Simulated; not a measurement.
# Li4Se8Ga4, RPBE: a self-consistent calculation at fixed positions

Program: an electronic-structure code (development build), plane waves with its own PAW datasets. The cell is strained, with displaced atoms. It was generated, and needn't be a real material.

## Input

Lengths are in Å, energies in eV and positions fractional. Keys for the starting density, mixing and convergence are left out.

```yaml
crystal:
  lattice:
    - [6.768712, -0.028028, 0.105836]
    - [-0.033791, 8.103127, -0.287205]
    - [0.101235, -0.22786, 6.598289]
  atoms:
    - { symbol: Li, position: [0.395925, 0.871565, 0.107696] }
    - { symbol: Li, position: [0.589637, 0.118512, 0.622225] }
    - { symbol: Li, position: [0.090884, 0.381923, 0.608364] }
    - { symbol: Li, position: [0.928814, 0.614612, 0.134583] }
    - { symbol: Se, position: [0.907974, 0.637684, 0.50487] }
    - { symbol: Se, position: [0.119947, 0.380039, 0.015063] }
    - { symbol: Se, position: [0.594512, 0.132661, 0.001757] }
    - { symbol: Se, position: [0.401921, 0.853146, 0.494094] }
    - { symbol: Se, position: [0.054015, 0.871551, 0.989446] }
    - { symbol: Se, position: [0.938844, 0.108019, 0.496715] }
    - { symbol: Se, position: [0.435552, 0.381655, 0.460523] }
    - { symbol: Se, position: [0.591899, 0.619666, 0.989264] }
    - { symbol: Ga, position: [0.078622, 0.860065, 0.607108] }
    - { symbol: Ga, position: [0.919206, 0.122987, 0.120067] }
    - { symbol: Ga, position: [0.436478, 0.361344, 0.126207] }
    - { symbol: Ga, position: [0.572734, 0.598626, 0.609588] }
kpoints:
  mp_grid: { grid: [3, 3, 3], shift: [0.5, 0.0, 0.0] }
magnetization:
  spin_polarized: false
scf:
  occupations: { method: fermi_dirac }
  lower_state_search: "off"
hamiltonian:
  pseudopotentials: { kind: paw }
  xc: rpbe
basis:
  ecutwfc: 420
```

## Result

- Free energy: -59789.7373 eV per cell, -3736.8586 eV per atom (its zero depends on the PAW datasets)
- Energy extrapolated to zero smearing: -59789.7373 eV per cell
- Valence electrons: 192
- k-points at the start of the run: 14
- Spin: not polarised

Electrons near each atom are the smooth valence density's integral over a sphere (radii in Å: Li 1.40, Se 1.40, Ga 1.40). The spheres may overlap, only waves up to 11 Å⁻¹ are summed, and the values aren't ionic charges.

| Atom | Electrons |
|---|---|
| Li 1 | 2.81 |
| Li 2 | 2.76 |
| Li 3 | 2.76 |
| Li 4 | 2.99 |
| Se 5 | 15.30 |
| Se 6 | 15.16 |
| Se 7 | 15.26 |
| Se 8 | 15.18 |
| Se 9 | 15.15 |
| Se 10 | 15.15 |
| Se 11 | 15.42 |
| Se 12 | 15.09 |
| Ga 13 | 12.37 |
| Ga 14 | 12.10 |
| Ga 15 | 12.53 |
| Ga 16 | 12.28 |

Long-wave Fourier components of the smooth valence density, as the integral over the cell of the density times exp(-iG·r), in electrons:

| h k l | d, Å | Re | Im |
|---|---|---|---|
| 0 1 0 | 8.088 | -2.90 | 2.32 |
| 1 0 0 | 6.766 | 0.07 | 0.83 |
| 0 0 1 | 6.584 | -1.20 | -5.35 |
| 0 1 -1 | 5.290 | 22.0 | -24.0 |
| 1 -1 0 | 5.207 | 30.0 | -5.19 |
| 1 1 0 | 5.173 | 29.2 | 7.42 |
| 0 1 1 | 4.940 | -20.1 | -21.1 |
| 1 0 1 | 4.792 | -3.17 | 5.30 |
| 1 0 -1 | 4.648 | 1.18 | -0.07 |
| 1 -1 1 | 4.227 | 7.45 | 8.24 |
| 1 1 -1 | 4.110 | -15.5 | 13.7 |
| 0 2 0 | 4.044 | -1.36 | 0.22 |
| 1 1 1 | 4.026 | 3.15 | 14.3 |
| 1 -1 -1 | 3.955 | -8.41 | 11.9 |

This state isn't known to be the ground state.
